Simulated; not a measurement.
# Sn2Ni2Co2S3, r2SCAN: a self-consistent calculation at fixed positions

Program: an electronic-structure code (development build), plane waves with its own PAW datasets. The cell is a stack of two films. It was generated, and needn't be a real material.

## Input

Lengths are in Å, energies in eV and positions fractional. Keys for the starting density, mixing and convergence are left out.

```yaml
crystal:
  lattice:
    - [4.113705, 0.0046, -0.089454]
    - [0.005523, 5.099535, -0.122189]
    - [-0.179697, -0.204422, 8.430943]
  atoms:
    - { symbol: Sn, position: [0.033318, 0.777183, 0.097352] }
    - { symbol: Sn, position: [0.545428, 0.286753, 0.225686] }
    - { symbol: Ni, position: [0.052762, 0.297193, 0.079041], spin: 2.0 }
    - { symbol: Ni, position: [0.516787, 0.790337, 0.223052], spin: 2.0 }
    - { symbol: Co, position: [0.034211, 0.525004, 0.376577], spin: 3.0 }
    - { symbol: Co, position: [0.015927, 0.04225, 0.386716], spin: 3.0 }
    - { symbol: S, position: [0.088268, 0.664175, 0.821555] }
    - { symbol: S, position: [0.466922, 0.337329, 0.744596] }
    - { symbol: S, position: [0.120897, 0.009524, 0.646558] }
kpoints:
  mp_grid: { grid: [5, 4, 2], shift: [0.0, 0.5, 0.5] }
magnetization:
  spin_polarized: true
scf:
  occupations: { method: fermi_dirac }
hamiltonian:
  pseudopotentials: { kind: paw }
  xc: r2scan
basis:
  ecutwfc: 500
```

## Result

- Free energy: -36742.9886 eV per cell, -4082.5543 eV per atom (its zero depends on the PAW datasets)
- Energy extrapolated to zero smearing: -36742.9029 eV per cell
- Valence electrons: 116
- k-points at the start of the run: 20
- Spin: collinear
- Total spin moment of the cell: about 3.7 μB

Electrons near each atom are the smooth valence density's integral over a sphere (radii in Å: Sn 1.40, Ni 1.38, Co 1.39, S 1.32). The spheres may overlap, only waves up to 11 Å⁻¹ are summed, and the values aren't ionic charges. The spin moments are the program's own, from other spheres that don't overlap.

| Atom | Electrons | Spin moment, μB |
|---|---|---|
| Sn 1 | 12.71 | -0.01 |
| Sn 2 | 12.59 | -0.01 |
| Ni 3 | 17.77 | 0.03 |
| Ni 4 | 18.01 | 0.02 |
| Co 5 | 16.29 | 1.97 |
| Co 6 | 16.54 | 1.76 |
| S 7 | 5.28 | -0.01 |
| S 8 | 5.06 | -0.03 |
| S 9 | 5.26 | 0.00 |

Long-wave Fourier components of the smooth valence density, as its integral over the cell times exp(-iG·r), in electrons:

| h k l | d, Å | Re | Im |
|---|---|---|---|
| 0 0 1 | 8.418 | 5.58 | -52.9 |
| 0 1 0 | 5.095 | -1.78 | -1.52 |
| 0 1 -1 | 4.455 | -9.24 | -0.40 |
| 0 1 1 | 4.269 | -2.61 | -0.88 |
| 0 0 2 | 4.209 | -17.5 | -3.33 |
| 1 0 0 | 4.111 | 29.6 | -12.4 |
| 1 0 -1 | 3.758 | -5.95 | 4.17 |
| 1 0 1 | 3.633 | -2.14 | -7.06 |
| 0 1 -2 | 3.324 | 2.43 | -5.95 |
| 1 1 0 | 3.200 | -2.81 | -5.75 |
| 1 -1 0 | 3.198 | -1.00 | 8.59 |
| 0 1 2 | 3.171 | -2.09 | -11.4 |
| 1 1 -1 | 3.057 | 3.04 | -7.89 |
| 1 0 -2 | 3.006 | 33.4 | -18.3 |

This state isn't known to be the ground state.
